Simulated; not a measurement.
# Cs2PdC2, r2SCAN: a self-consistent calculation at fixed positions

Program: an electronic-structure code (development build), plane waves with its own PAW datasets. The cell matches entry 1526416 of the Crystallography Open Database, at 1.014 times its volume per atom.

## Input

Lengths are in Å, energies in eV and positions fractional. Keys for the starting density, mixing and convergence are left out.

```yaml
crystal:
  lattice:
    - [2.824949, 4.892954, 0.0]
    - [-2.824949, 4.892954, 0.0]
    - [0.0, 0.0, 5.322373]
  atoms:
    - { symbol: Cs, position: [0.3333, 0.3334, 0.2736] }
    - { symbol: Cs, position: [0.6667, 0.6666, 0.7264] }
    - { symbol: Pd, position: [0.0, 0.0, 0.0] }
    - { symbol: C, position: [0.0, 0.0, 0.3811] }
    - { symbol: C, position: [0.0, 0.0, 0.6189] }
kpoints:
  mp_grid: { grid: [4, 4, 4], shift: [0.0, 0.0, 0.0] }
magnetization:
  spin_polarized: false
scf:
  occupations: { method: gaussian, width: 0.1313 }
  lower_state_search: "off"
hamiltonian:
  pseudopotentials: { kind: paw }
  xc: r2scan
basis:
  ecutwfc: 500
```

## Result

- Free energy: -18861.1918 eV per cell, -3772.2384 eV per atom (its zero depends on the PAW datasets)
- Energy extrapolated to zero smearing: -18861.1918 eV per cell
- Valence electrons: 44
- k-points at the start of the run: 24
- Spin: not polarised

Electrons near each atom are the smooth valence density's integral over a sphere (radii in Å: Cs 1.40, Pd 1.40, C 1.06). The spheres may overlap, only waves up to 11 Å⁻¹ are summed, and the values aren't ionic charges.

| Atom | Electrons |
|---|---|
| Cs 1 | 6.69 |
| Cs 2 | 6.69 |
| Pd 3 | 17.54 |
| C 4 | 4.26 |
| C 5 | 4.26 |

Long-wave Fourier components of the smooth valence density, as its integral over the cell times exp(-iG·r), in electrons:

| h k l | d, Å | Re | Im |
|---|---|---|---|
| 0 0 1 | 5.322 | 8.78 | 0.00 |
| 0 1 0 | 4.893 | 16.4 | 0.00 |
| 1 0 0 | 4.893 | 16.4 | 0.00 |
| 1 1 0 | 4.893 | 16.4 | 0.00 |
| 0 1 1 | 3.602 | 2.72 | 0.00 |
| 0 1 -1 | 3.602 | 16.8 | 0.00 |
| 1 0 1 | 3.602 | 2.72 | 0.00 |
| 1 0 -1 | 3.602 | 16.8 | 0.00 |
| 1 1 1 | 3.602 | 16.8 | 0.00 |
| 1 1 -1 | 3.602 | 2.72 | 0.00 |
| 1 2 0 | 2.825 | 20.5 | 0.00 |
| 1 -1 0 | 2.825 | 20.5 | 0.00 |
| 2 1 0 | 2.825 | 20.5 | 0.00 |
| 0 0 2 | 2.661 | 6.66 | 0.00 |

This state isn't known to be the ground state.
